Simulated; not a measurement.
# S4GeHgCu2, LDA: a self-consistent calculation at fixed positions

Program: an electronic-structure code (development build), plane waves with its own PAW datasets. The cell is a slab in vacuum. It was generated, and needn't be a real material.

## Input

Lengths are in Å, energies in eV and positions fractional. Keys for the starting density, mixing and convergence are left out.

```yaml
crystal:
  lattice:
    - [10.121077, 0.0, 0.0]
    - [1.514424, -5.267848, 0.0]
    - [0.0, 0.0, 20.96161415]
  atoms:
    - { symbol: S, position: [0.152463, 0.182705, 0.54860856] }
    - { symbol: S, position: [0.522454, 0.000677, 0.50740421] }
    - { symbol: S, position: [0.896339, 0.779107, 0.47614043] }
    - { symbol: S, position: [0.300606, 0.579384, 0.4361697] }
    - { symbol: Ge, position: [0.327297, 0.330941, 0.52744913] }
    - { symbol: Hg, position: [0.084941, 0.957858, 0.45695479] }
    - { symbol: Cu, position: [0.710551, 0.119518, 0.49112892] }
    - { symbol: Cu, position: [0.947752, 0.518538, 0.56383031] }
kpoints:
  mp_grid: { grid: [2, 4, 1], shift: [0.0, 0.5, 0.0] }
magnetization:
  spin_polarized: false
scf:
  occupations: { method: fermi_dirac }
hamiltonian:
  pseudopotentials: { kind: paw }
  xc: lda
basis:
  ecutwfc: 420
```

## Result

- Free energy: -34322.9982 eV per cell, -4290.3748 eV per atom (its zero depends on the PAW datasets)
- Energy extrapolated to zero smearing: -34322.9437 eV per cell
- Valence electrons: 96
- k-points at the start of the run: 4
- Spin: not polarised

Electrons near each atom are the smooth valence density's integral over a sphere (radii in Å: S 1.32, Ge 1.40, Hg 1.40, Cu 1.40). The spheres may overlap, only waves up to 11 Å⁻¹ are summed, and the values aren't ionic charges.

| Atom | Electrons |
|---|---|
| S 1 | 5.34 |
| S 2 | 5.18 |
| S 3 | 5.27 |
| S 4 | 5.11 |
| Ge 5 | 12.99 |
| Hg 6 | 18.60 |
| Cu 7 | 18.39 |
| Cu 8 | 18.24 |

Long-wave Fourier components of the smooth valence density, as its integral over the cell times exp(-iG·r), in electrons:

| h k l | d, Å | Re | Im |
|---|---|---|---|
| 0 0 1 | 20.962 | -91.7 | 2.21 |
| 0 0 2 | 10.481 | 79.7 | -3.89 |
| 1 0 0 | 9.727 | 23.2 | -3.35 |
| 1 0 1 | 8.823 | -23.2 | 4.93 |
| 1 0 -1 | 8.823 | -19.1 | 0.21 |
| 1 0 2 | 7.130 | 18.7 | -4.27 |
| 1 0 -2 | 7.130 | 12.0 | 3.38 |
| 0 0 3 | 6.987 | -62.5 | 4.60 |
| 1 0 3 | 5.675 | -10.4 | 1.31 |
| 1 0 -3 | 5.675 | -3.50 | -6.26 |
| 1 1 0 | 5.284 | -4.60 | 21.1 |
| 0 1 0 | 5.268 | 9.32 | -13.1 |
| 0 0 4 | 5.240 | 43.1 | -4.10 |
| 1 1 1 | 5.123 | 6.20 | -35.3 |

This state isn't known to be the ground state.
